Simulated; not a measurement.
# Rb4Mn2Na2O8H, r2SCAN +U: a self-consistent calculation at fixed positions

Program: an electronic-structure code (development build), plane waves with its own PAW datasets. The cell is a crystal's, with a point defect. It was generated, and needn't be a real material.

## Input

Lengths are in Å, energies in eV and positions fractional. Keys for the starting density, mixing and convergence are left out.

```yaml
crystal:
  lattice:
    - [6.014033, -0.009658, -0.014957]
    - [-0.00978, 6.199146, -0.016859]
    - [-0.33362, -0.021886, 8.107934]
  atoms:
    - { symbol: Rb, position: [0.296041, 0.248585, 0.504112] }
    - { symbol: Rb, position: [0.688103, 0.748304, 0.520208] }
    - { symbol: Rb, position: [0.86804, 0.259344, 0.807093] }
    - { symbol: Rb, position: [0.138314, 0.760309, 0.183114] }
    - { symbol: Mn, position: [0.788338, 0.259009, 0.262331], spin: -2.0 }
    - { symbol: Mn, position: [0.194206, 0.742102, 0.739427], spin: -2.0 }
    - { symbol: Na, position: [0.363206, 0.251349, 0.024449] }
    - { symbol: Na, position: [0.646006, 0.757663, 0.989418] }
    - { symbol: O, position: [0.801093, 0.244395, 0.485703] }
    - { symbol: O, position: [0.222186, 0.755469, 0.542443] }
    - { symbol: O, position: [0.065681, 0.253228, 0.181549] }
    - { symbol: O, position: [0.930483, 0.744678, 0.818311] }
    - { symbol: O, position: [0.612547, 0.02018, 0.172624] }
    - { symbol: O, position: [0.369597, 0.515297, 0.807802] }
    - { symbol: O, position: [0.356107, 0.975649, 0.809446] }
    - { symbol: O, position: [0.639291, 0.48571, 0.191097] }
    - { symbol: H, position: [0.944423, 0.453961, 0.362764] }
kpoints:
  mp_grid: { grid: [3, 3, 3], shift: [0.5, 0.5, 0.5] }
magnetization:
  spin_polarized: true
scf:
  occupations: { method: cold, width: 0.0309 }
  lower_state_search: "off"
hamiltonian:
  pseudopotentials: { kind: paw }
  xc: r2scan
  hubbard:
    projectors: all-electron-ortho-atomic
    sites: [{ species: Mn, l: d, u_eff: 6.69 }]
basis:
  ecutwfc: 500
```

## Result

- Free energy: -28456.0465 eV per cell, -1673.8851 eV per atom (its zero depends on the PAW datasets)
- Valence electrons: 133
- Spin: collinear
- Total spin moment of the cell: about -5.0 μB

Electrons near each atom are the smooth valence density's integral over a sphere (radii in Å: Rb 1.40, Mn 1.40, Na 1.40, O 0.95, H 0.66). The spheres may overlap, only waves up to 11 Å⁻¹ are summed, and the values aren't ionic charges. The spin moments are the program's own, from other spheres that don't overlap.

| Atom | Electrons | Spin moment, μB |
|---|---|---|
| Rb 1 | 7.48 | 0.00 |
| Rb 2 | 7.48 | 0.00 |
| Rb 3 | 7.47 | 0.00 |
| Rb 4 | 7.45 | 0.00 |
| Mn 5 | 15.76 | -2.85 |
| Mn 6 | 16.52 | -2.44 |
| Na 7 | 8.37 | 0.00 |
| Na 8 | 8.41 | 0.00 |
| O 9 | 5.58 | 0.03 |
| O 10 | 5.76 | 0.19 |
| O 11 | 5.59 | 0.15 |
| O 12 | 5.68 | 0.21 |
| O 13 | 5.57 | 0.24 |
| O 14 | 5.59 | 0.30 |
| O 15 | 5.59 | 0.30 |
| O 16 | 5.62 | 0.21 |
| H 17 | 0.55 | -0.13 |

Long-wave Fourier components of the smooth valence density, as its integral over the cell times exp(-iG·r), in electrons:

| h k l | d, Å | Re | Im |
|---|---|---|---|
| 0 0 1 | 8.107 | 7.02 | 1.28 |
| 0 1 0 | 6.199 | -1.82 | -0.07 |
| 1 0 0 | 6.008 | 0.60 | -0.06 |
| 0 1 -1 | 4.938 | 31.3 | 0.81 |
| 1 0 -1 | 4.931 | -33.8 | -1.28 |
| 0 1 1 | 4.911 | -29.0 | 1.06 |
| 1 0 1 | 4.729 | 18.3 | 1.71 |
| 1 -1 0 | 4.322 | -18.4 | -1.41 |
| 1 1 0 | 4.307 | 14.9 | -1.84 |
| 0 0 2 | 4.053 | -17.7 | -5.04 |
| 1 1 -1 | 3.860 | -2.79 | 1.20 |
| 1 -1 -1 | 3.858 | 5.23 | -1.89 |
| 1 -1 1 | 3.771 | 14.8 | -0.80 |
| 1 1 1 | 3.749 | -19.1 | 3.15 |

This state isn't known to be the ground state.
